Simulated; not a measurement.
# N6Mg6B2, a composed functional: a self-consistent calculation at fixed positions

Program: an electronic-structure code (development build), plane waves with its own PAW datasets. The cell is strained, with displaced atoms. It was generated, and needn't be a real material.

## Input

Lengths are in Å, energies in eV and positions fractional. Keys for the starting density, mixing and convergence are left out.

```yaml
crystal:
  lattice:
    - [1.71773, 3.112993, -0.007707]
    - [-1.75199, 3.132779, -0.03653]
    - [0.130396, -0.115542, 16.292662]
  atoms:
    - { symbol: "N", position: [0.314993, 0.357787, 0.254052] }
    - { symbol: "N", position: [0.638473, 0.649825, 0.741936] }
    - { symbol: "N", position: [0.002455, 0.043873, 0.090415] }
    - { symbol: "N", position: [0.020972, 0.968421, 0.587454] }
    - { symbol: "N", position: [0.010323, 0.978597, 0.420157] }
    - { symbol: "N", position: [0.999906, 0.006449, 0.907971] }
    - { symbol: Mg, position: [0.311841, 0.391972, 0.126875] }
    - { symbol: Mg, position: [0.678776, 0.672801, 0.616262] }
    - { symbol: Mg, position: [0.350717, 0.329136, 0.372571] }
    - { symbol: Mg, position: [0.63425, 0.717664, 0.871072] }
    - { symbol: Mg, position: [0.023319, 0.982015, 0.254578] }
    - { symbol: Mg, position: [0.001053, 0.000749, 0.747618] }
    - { symbol: B, position: [0.006243, 0.008027, 0.997005] }
    - { symbol: B, position: [0.977749, 0.00821, 0.492043] }
kpoints:
  mp_grid: { grid: [6, 6, 2], shift: [0.5, 0.0, 0.0] }
magnetization:
  spin_polarized: false
scf:
  occupations: { method: fermi_dirac, width: 0.0782 }
  lower_state_search: "off"
hamiltonian:
  pseudopotentials: { kind: paw }
  xc: { exchange: rpw86, correlation: lyp }
basis:
  ecutwfc: 420
```

## Result

- Free energy: -14270.8657 eV per cell, -1019.3476 eV per atom (its zero depends on the PAW datasets)
- Energy extrapolated to zero smearing: -14270.8654 eV per cell
- Valence electrons: 96
- k-points at the start of the run: 36
- Spin: not polarised

Electrons near each atom are the smooth valence density's integral over a sphere (radii in Å: N 1.02, Mg 1.40, B 1.15). The spheres may overlap, only waves up to 11 Å⁻¹ are summed, and the values aren't ionic charges.

| Atom | Electrons |
|---|---|
| N 1 | 5.03 |
| N 2 | 4.98 |
| N 3 | 4.99 |
| N 4 | 4.98 |
| N 5 | 5.42 |
| N 6 | 5.06 |
| Mg 7 | 9.46 |
| Mg 8 | 9.56 |
| Mg 9 | 9.53 |
| Mg 10 | 9.46 |
| Mg 11 | 9.64 |
| Mg 12 | 9.66 |
| B 13 | 3.45 |
| B 14 | 4.45 |

Long-wave Fourier components of the smooth valence density, as its integral over the cell times exp(-iG·r), in electrons:

| h k l | d, Å | Re | Im |
|---|---|---|---|
| 0 0 1 | 16.290 | -1.59 | -0.19 |
| 0 0 2 | 8.145 | -14.5 | 0.10 |
| 0 0 3 | 5.430 | -0.55 | 0.76 |
| 0 0 4 | 4.072 | -13.4 | -1.97 |
| 0 0 5 | 3.258 | -2.02 | 0.48 |
| 1 1 0 | 3.123 | 15.2 | 0.55 |
| 1 1 -1 | 3.075 | -23.7 | 0.28 |
| 1 1 1 | 3.059 | 24.2 | -2.21 |
| 0 1 0 | 3.047 | 12.7 | 3.41 |
| 1 0 0 | 3.019 | 12.4 | -2.91 |
| 0 1 -1 | 3.006 | 22.1 | -4.21 |
| 0 1 1 | 2.984 | -22.9 | 2.78 |
| 1 0 1 | 2.972 | -24.2 | -2.69 |
| 1 0 -1 | 2.964 | 23.6 | -0.11 |

This state isn't known to be the ground state.
